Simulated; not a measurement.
# Sr2Cu2O4, PBE +U: a self-consistent calculation at fixed positions

Program: an electronic-structure code (development build), plane waves with its own PAW datasets. The cell is strained, with displaced atoms. It was generated, and needn't be a real material.

## Input

Lengths are in Å, energies in eV and positions fractional. Keys for the starting density, mixing and convergence are left out.

```yaml
crystal:
  lattice:
    - [3.563148, -0.012071, 0.012575]
    - [1.809215, -8.254087, 0.021991]
    - [-0.01383, 0.007543, -3.967917]
  atoms:
    - { symbol: Sr, position: [0.300296, 0.300924, 0.745337] }
    - { symbol: Sr, position: [0.656561, 0.643691, 0.278021] }
    - { symbol: Cu, position: [0.118772, 0.868859, 0.741315], spin: 1.0 }
    - { symbol: Cu, position: [0.938313, 0.130148, 0.207934], spin: 1.0 }
    - { symbol: O, position: [0.972088, 0.10047, 0.800829] }
    - { symbol: O, position: [0.037818, 0.873862, 0.223374] }
    - { symbol: O, position: [0.23799, 0.652769, 0.782653] }
    - { symbol: O, position: [0.809451, 0.359027, 0.249712] }
kpoints:
  mp_grid: { grid: [5, 3, 5], shift: [0.5, 0.0, 0.5] }
magnetization:
  spin_polarized: true
scf:
  occupations: { method: fermi_dirac }
hamiltonian:
  pseudopotentials: { kind: paw }
  xc: pbe
  hubbard:
    projectors: atomic
    sites: [{ species: Cu, l: d, u: 5.87, j: 0.7 }]
basis:
  ecutwfc: 420
```

## Result

- Free energy: -22608.5872 eV per cell, -2826.0734 eV per atom (its zero depends on the PAW datasets)
- Energy extrapolated to zero smearing: -22608.5635 eV per cell
- Valence electrons: 82
- k-points at the start of the run: 38
- Spin: collinear
- Total spin moment of the cell: about 0.3 μB

Electrons near each atom are the smooth valence density's integral over a sphere (radii in Å: Sr 1.40, Cu 1.40, O 0.95). The spheres may overlap, only waves up to 11 Å⁻¹ are summed, and the values aren't ionic charges. The spin moments are the program's own, from other spheres that don't overlap.

| Atom | Electrons | Spin moment, μB |
|---|---|---|
| Sr 1 | 8.16 | 0.00 |
| Sr 2 | 8.18 | 0.00 |
| Cu 3 | 19.35 | 0.02 |
| Cu 4 | 19.73 | 0.14 |
| O 5 | 5.82 | 0.05 |
| O 6 | 5.57 | 0.05 |
| O 7 | 5.65 | 0.01 |
| O 8 | 5.64 | 0.03 |

Long-wave Fourier components of the smooth valence density, as its integral over the cell times exp(-iG·r), in electrons:

| h k l | d, Å | Re | Im |
|---|---|---|---|
| 0 1 0 | 8.248 | 18.3 | -0.34 |
| 0 2 0 | 4.124 | -10.2 | -1.97 |
| 0 0 1 | 3.968 | 5.60 | 0.27 |
| 0 1 -1 | 3.581 | 18.3 | -6.38 |
| 0 1 1 | 3.570 | -10.2 | -1.04 |
| 1 1 0 | 3.487 | 38.0 | -8.01 |
| 1 0 0 | 3.478 | 32.4 | -5.84 |
| 1 2 0 | 2.999 | 15.9 | 4.27 |
| 1 -1 0 | 2.981 | 11.6 | -0.90 |
| 0 2 -1 | 2.865 | 18.2 | -3.22 |
| 0 2 1 | 2.854 | -17.8 | -7.23 |
| 0 3 0 | 2.749 | -10.9 | 2.00 |
| 1 1 -1 | 2.630 | 20.0 | -1.48 |
| 1 0 -1 | 2.623 | -22.2 | 3.17 |

This state isn't known to be the ground state.
